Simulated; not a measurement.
# CuSmO2, PBE +U with spin-orbit coupling: a self-consistent calculation at fixed positions

Program: an electronic-structure code (development build), plane waves with its own PAW datasets. The cell is a known structure type with other elements put in, at an estimated volume. It was generated, and needn't be a real material.

## Input

Lengths are in Å, energies in eV and positions fractional. Keys for the starting density, mixing and convergence are left out.

```yaml
crystal:
  lattice:
    - [1.777026, 3.077898, 0.0]
    - [-1.777026, 3.077898, 0.0]
    - [0.0, -2.051932, 5.570954]
  atoms:
    - { symbol: Cu, position: [0.0, 0.0, 0.0], spin: 1, spin_axis: [0.5, 0.86603, 0.0] }
    - { symbol: Sm, position: [0.5, 0.5, 0.5], spin: 5, spin_axis: [0.5, 0.86603, 0.0] }
    - { symbol: O, position: [0.108, 0.108, 0.324] }
    - { symbol: O, position: [0.892, 0.892, 0.676] }
kpoints:
  mp_grid: { grid: [6, 6, 3], shift: [0.5, 0.5, 0.0] }
magnetization:
  noncollinear: true
  spin_orbit: true
scf:
  occupations: { method: gaussian, width: 0.0204 }
hamiltonian:
  pseudopotentials: { kind: paw_fr }
  xc: pbe
  hubbard:
    sites:
      - { species: Cu, l: d, u_eff: 6.96 }
      - { species: Sm, l: f, u_eff: 4.06 }
    projectors: all-electron-ortho-atomic
basis:
  ecutwfc: 420
```

## Result

- Free energy: -16015.2952 eV per cell, -4003.8238 eV per atom (its zero depends on the PAW datasets)
- Energy extrapolated to zero smearing: -16015.2952 eV per cell
- Valence electrons: 47
- k-points at the start of the run: 54
- Spin: spinor wavefunctions
- Total spin moment of the cell: about (1.4, 0.8, -4.7) μB

Electrons near each atom are the smooth valence density's integral over a sphere (radii in Å: Cu 1.40, Sm 1.40, O 0.95). The spheres may overlap, only waves up to 11 Å⁻¹ are summed, and the values aren't ionic charges. The spin moments are the program's own, under a smooth weight round each atom that overlaps its neighbours', so an atom can show some of a neighbour's spin and they needn't add up to the total.

| Atom | Electrons | Spin moment (x, y, z), μB |
|---|---|---|
| Cu 1 | 19.20 | 0.00, 0.00, 0.01 |
| Sm 2 | 13.86 | 1.36, 0.76, -4.46 |
| O 3 | 5.77 | 0.03, 0.02, -0.10 |
| O 4 | 5.77 | 0.03, 0.02, -0.10 |

Eigenvalues of the Hubbard occupation matrices (spin and orbital together):

- Cu 1 3d: 0.89 0.89 0.99 0.99 0.99 0.99 1.00 1.00 1.00 1.00
- Sm 2 4f: 0.00 0.01 0.01 0.01 0.01 0.02 0.03 0.04 0.07 1.00 1.00 1.00 1.00 1.00

Long-wave Fourier components of the smooth valence density, as its integral over the cell times exp(-iG·r), in electrons:

| h k l | d, Å | Re | Im |
|---|---|---|---|
| 0 0 1 | 5.571 | -0.53 | 0.00 |
| 0 1 0 | 3.027 | 13.0 | 0.00 |
| 1 0 0 | 3.027 | 13.0 | 0.00 |
| 1 1 -1 | 3.027 | 13.0 | 0.00 |
| 0 1 -1 | 2.888 | 24.5 | 0.00 |
| 1 0 -1 | 2.888 | 24.5 | 0.00 |
| 1 1 0 | 2.888 | 24.5 | 0.00 |
| 0 0 2 | 2.785 | 17.1 | 0.00 |
| 0 1 1 | 2.478 | 13.1 | 0.00 |
| 1 0 1 | 2.478 | 13.1 | 0.00 |
| 1 1 -2 | 2.478 | 13.1 | 0.00 |
| 0 1 -2 | 2.264 | -0.63 | 0.00 |
| 1 0 -2 | 2.264 | -0.63 | 0.00 |
| 1 1 1 | 2.264 | -0.63 | 0.00 |

This state isn't known to be the ground state. An open f shell has many self-consistent states, and a run often ends in a higher one.
